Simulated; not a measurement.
# Mn3Rh3As3, a composed functional: a self-consistent calculation at fixed positions

Program: an electronic-structure code (development build), plane waves with its own PAW datasets. The cell is strained, with displaced atoms. It was generated, and needn't be a real material.

## Input

Lengths are in Å, energies in eV and positions fractional. Keys for the starting density, mixing and convergence are left out.

```yaml
crystal:
  lattice:
    - [6.40543, 0.090043, 0.005625]
    - [-3.124735, 5.664198, -0.145826]
    - [0.003223, -0.094619, 3.689572]
  atoms:
    - { symbol: Mn, position: [0.579611, 0.997952, 0.507272] }
    - { symbol: Mn, position: [0.405328, 0.416638, 0.505171] }
    - { symbol: Mn, position: [0.017358, 0.581266, 0.499161] }
    - { symbol: Rh, position: [0.259113, 0.001782, 0.98831] }
    - { symbol: Rh, position: [0.741578, 0.746627, 0.002636] }
    - { symbol: Rh, position: [0.009652, 0.256349, 0.993275] }
    - { symbol: As, position: [0.007028, 0.004158, 0.510325] }
    - { symbol: As, position: [0.314562, 0.649694, 0.987796] }
    - { symbol: As, position: [0.665539, 0.323155, 0.999174] }
kpoints:
  mp_grid: { grid: [3, 3, 5], shift: [0.5, 0.0, 0.5] }
magnetization:
  spin_polarized: false
scf:
  occupations: { method: fermi_dirac }
  lower_state_search: "off"
hamiltonian:
  pseudopotentials: { kind: paw }
  xc: { exchange: { b88: 0.12, rpbe: 0.88 }, correlation: pbesol }
basis:
  ecutwfc: 420
```

## Result

- Free energy: -45589.3915 eV per cell, -5065.4879 eV per atom (its zero depends on the PAW datasets)
- Energy extrapolated to zero smearing: -45589.0893 eV per cell
- Valence electrons: 141
- k-points at the start of the run: 23
- Spin: not polarised

Electrons near each atom are the smooth valence density's integral over a sphere (radii in Å: Mn 1.40, Rh 1.40, As 1.40). The spheres may overlap, only waves up to 11 Å⁻¹ are summed, and the values aren't ionic charges.

| Atom | Electrons |
|---|---|
| Mn 1 | 14.27 |
| Mn 2 | 14.33 |
| Mn 3 | 14.35 |
| Rh 4 | 16.52 |
| Rh 5 | 16.36 |
| Rh 6 | 16.60 |
| As 7 | 14.60 |
| As 8 | 14.52 |
| As 9 | 14.35 |

Long-wave Fourier components of the smooth valence density, as the integral over the cell of the density times exp(-iG·r), in electrons:

| h k l | d, Å | Re | Im |
|---|---|---|---|
| 0 1 0 | 5.702 | 3.58 | -1.64 |
| 1 0 0 | 5.651 | 4.90 | -4.75 |
| 1 -1 0 | 5.519 | 2.99 | 2.84 |
| 0 0 1 | 3.686 | 13.6 | 3.77 |
| 1 1 0 | 3.309 | 4.16 | -0.07 |
| 1 -2 0 | 3.230 | 7.14 | -6.40 |
| 2 -1 0 | 3.202 | 6.72 | 4.94 |
| 0 1 -1 | 3.170 | -2.93 | -2.03 |
| 1 0 -1 | 3.120 | -3.83 | 1.31 |
| 1 -1 1 | 3.104 | -2.46 | -1.05 |
| 1 0 1 | 3.056 | -0.46 | 1.27 |
| 1 -1 -1 | 3.028 | -1.35 | -1.01 |
| 0 1 1 | 3.026 | -2.34 | 0.42 |
| 0 2 0 | 2.851 | 10.9 | -1.51 |

This state isn't known to be the ground state. Spin polarisation was switched off, and a magnetic state may lie much lower.
